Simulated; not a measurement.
# Bi2C2Zr2, r2SCAN: a self-consistent calculation at fixed positions

Program: an electronic-structure code (development build), plane waves with its own PAW datasets. The cell is a known structure type with other elements put in, then strained and with its atoms displaced. It was generated, and needn't be a real material.

## Input

Lengths are in Å, energies in eV and positions fractional. Keys for the starting density, mixing and convergence are left out.

```yaml
crystal:
  lattice:
    - [3.702813, -0.016865, -0.029705]
    - [-0.016865, 3.724853, -0.049035]
    - [-0.05628, -0.092901, 7.064566]
  atoms:
    - { symbol: Bi, position: [0.00118, 0.508171, 0.208835] }
    - { symbol: Bi, position: [0.527774, 0.009751, 0.841516] }
    - { symbol: C, position: [0.982258, 0.008918, 0.988641] }
    - { symbol: C, position: [0.495985, 0.49575, 0.012444] }
    - { symbol: Zr, position: [0.966059, 0.539463, 0.654721] }
    - { symbol: Zr, position: [0.556436, 0.981995, 0.334081] }
kpoints:
  mp_grid: { grid: [5, 5, 3], shift: [0.0, 0.5, 0.5] }
magnetization:
  spin_polarized: false
scf:
  occupations: { method: fermi_dirac, width: 0.0941 }
  lower_state_search: "off"
hamiltonian:
  pseudopotentials: { kind: paw }
  xc: r2scan
basis:
  ecutwfc: 500
```

## Result

- Free energy: -33702.6579 eV per cell, -5617.1097 eV per atom (its zero depends on the PAW datasets)
- Energy extrapolated to zero smearing: -33702.5993 eV per cell
- Valence electrons: 62
- k-points at the start of the run: 38
- Spin: not polarised

Electrons near each atom are the smooth valence density's integral over a sphere (radii in Å: Bi 1.40, C 1.06, Zr 1.40). The spheres may overlap, only waves up to 11 Å⁻¹ are summed, and the values aren't ionic charges.

| Atom | Electrons |
|---|---|
| Bi 1 | 13.39 |
| Bi 2 | 13.56 |
| C 3 | 3.89 |
| C 4 | 3.79 |
| Zr 5 | 10.08 |
| Zr 6 | 10.28 |

Long-wave Fourier components of the smooth valence density, as its integral over the cell times exp(-iG·r), in electrons:

| h k l | d, Å | Re | Im |
|---|---|---|---|
| 0 0 1 | 7.062 | 6.59 | -2.12 |
| 0 1 0 | 3.724 | 0.20 | 2.35 |
| 1 0 0 | 3.702 | 0.45 | 5.98 |
| 0 0 2 | 3.531 | -12.3 | 3.45 |
| 0 1 -1 | 3.330 | 2.61 | -6.93 |
| 1 0 -1 | 3.301 | -2.39 | 3.69 |
| 0 1 1 | 3.259 | 2.92 | 3.49 |
| 1 0 1 | 3.257 | -3.36 | -5.58 |
| 1 -1 0 | 2.638 | -18.2 | 0.85 |
| 1 1 0 | 2.613 | -18.7 | 3.50 |
| 0 1 -2 | 2.597 | 1.19 | -19.6 |
| 1 0 -2 | 2.576 | -0.91 | 15.4 |
| 1 0 2 | 2.535 | -4.01 | -18.0 |
| 0 1 2 | 2.529 | 3.41 | 16.9 |

This state isn't known to be the ground state.
